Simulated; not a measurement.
# F8Sc2Li2, a composed functional: a self-consistent calculation at fixed positions

Program: an electronic-structure code (development build), plane waves with its own PAW datasets. The cell is strained, with displaced atoms. It was generated, and needn't be a real material.

## Input

Lengths are in Å, energies in eV and positions fractional. Keys for the starting density, mixing and convergence are left out.

```yaml
crystal:
  lattice:
    - [0.024828, 4.913831, 0.009879]
    - [4.875129, 0.024828, 0.06083]
    - [2.388454, 2.459338, -5.230802]
  atoms:
    - { symbol: F, position: [0.118008, 0.333944, 0.914287] }
    - { symbol: F, position: [0.829928, 0.968192, 0.404575] }
    - { symbol: F, position: [0.464177, 0.752138, 0.92378] }
    - { symbol: F, position: [0.26128, 0.615668, 0.408371] }
    - { symbol: F, position: [0.889017, 0.665219, 0.083113] }
    - { symbol: F, position: [0.167416, 0.038237, 0.586187] }
    - { symbol: F, position: [0.530095, 0.253851, 0.080981] }
    - { symbol: F, position: [0.747645, 0.386658, 0.584324] }
    - { symbol: Sc, position: [0.873556, 0.622964, 0.749952] }
    - { symbol: Sc, position: [0.117452, 0.368387, 0.262055] }
    - { symbol: Li, position: [0.375629, 0.120978, 0.744767] }
    - { symbol: Li, position: [0.623301, 0.884028, 0.248214] }
kpoints:
  mp_grid: { grid: [4, 4, 4], shift: [0.5, 0.5, 0.0] }
magnetization:
  spin_polarized: false
scf:
  occupations: { method: fermi_dirac, width: 0.0416 }
  lower_state_search: "off"
hamiltonian:
  pseudopotentials: { kind: paw }
  xc: { exchange: { rpbe: 0.83, pbe: 0.17 }, correlation: pbesol }
total_charge: -1
basis:
  ecutwfc: 420
```

## Result

- Free energy: -11200.7686 eV per cell, -933.3974 eV per atom (its zero depends on the PAW datasets)
- Energy extrapolated to zero smearing: -11200.7274 eV per cell
- Valence electrons: 85
- k-points at the start of the run: 32
- Spin: not polarised

Electrons near each atom are the smooth valence density's integral over a sphere (radii in Å: F 0.96, Sc 1.40, Li 1.40). The spheres may overlap, only waves up to 11 Å⁻¹ are summed, and the values aren't ionic charges.

| Atom | Electrons |
|---|---|
| F 1 | 6.79 |
| F 2 | 6.79 |
| F 3 | 6.79 |
| F 4 | 6.80 |
| F 5 | 6.79 |
| F 6 | 6.80 |
| F 7 | 6.79 |
| F 8 | 6.80 |
| Sc 9 | 10.00 |
| Sc 10 | 10.08 |
| Li 11 | 4.04 |
| Li 12 | 4.11 |

Long-wave Fourier components of the smooth valence density, as its integral over the cell times exp(-iG·r), in electrons:

| h k l | d, Å | Re | Im |
|---|---|---|---|
| 0 0 1 | 5.265 | 0.00 | -0.63 |
| 0 1 0 | 4.464 | -11.7 | -0.54 |
| 1 0 0 | 4.459 | 11.3 | -0.05 |
| 1 0 1 | 4.446 | -11.2 | 0.05 |
| 0 1 1 | 4.383 | -10.6 | 0.45 |
| 1 1 1 | 3.478 | 0.94 | 0.04 |
| 1 -1 0 | 3.443 | 0.09 | 0.24 |
| 1 1 0 | 2.929 | -13.5 | -0.76 |
| 1 -1 1 | 2.901 | 13.9 | -0.48 |
| 0 1 -1 | 2.881 | -4.72 | 1.14 |
| 1 1 2 | 2.876 | 12.2 | -0.85 |
| 1 -1 -1 | 2.863 | -14.7 | -0.60 |
| 1 0 -1 | 2.861 | -4.84 | 0.02 |
| 1 0 2 | 2.851 | 3.68 | 0.23 |

This state isn't known to be the ground state.
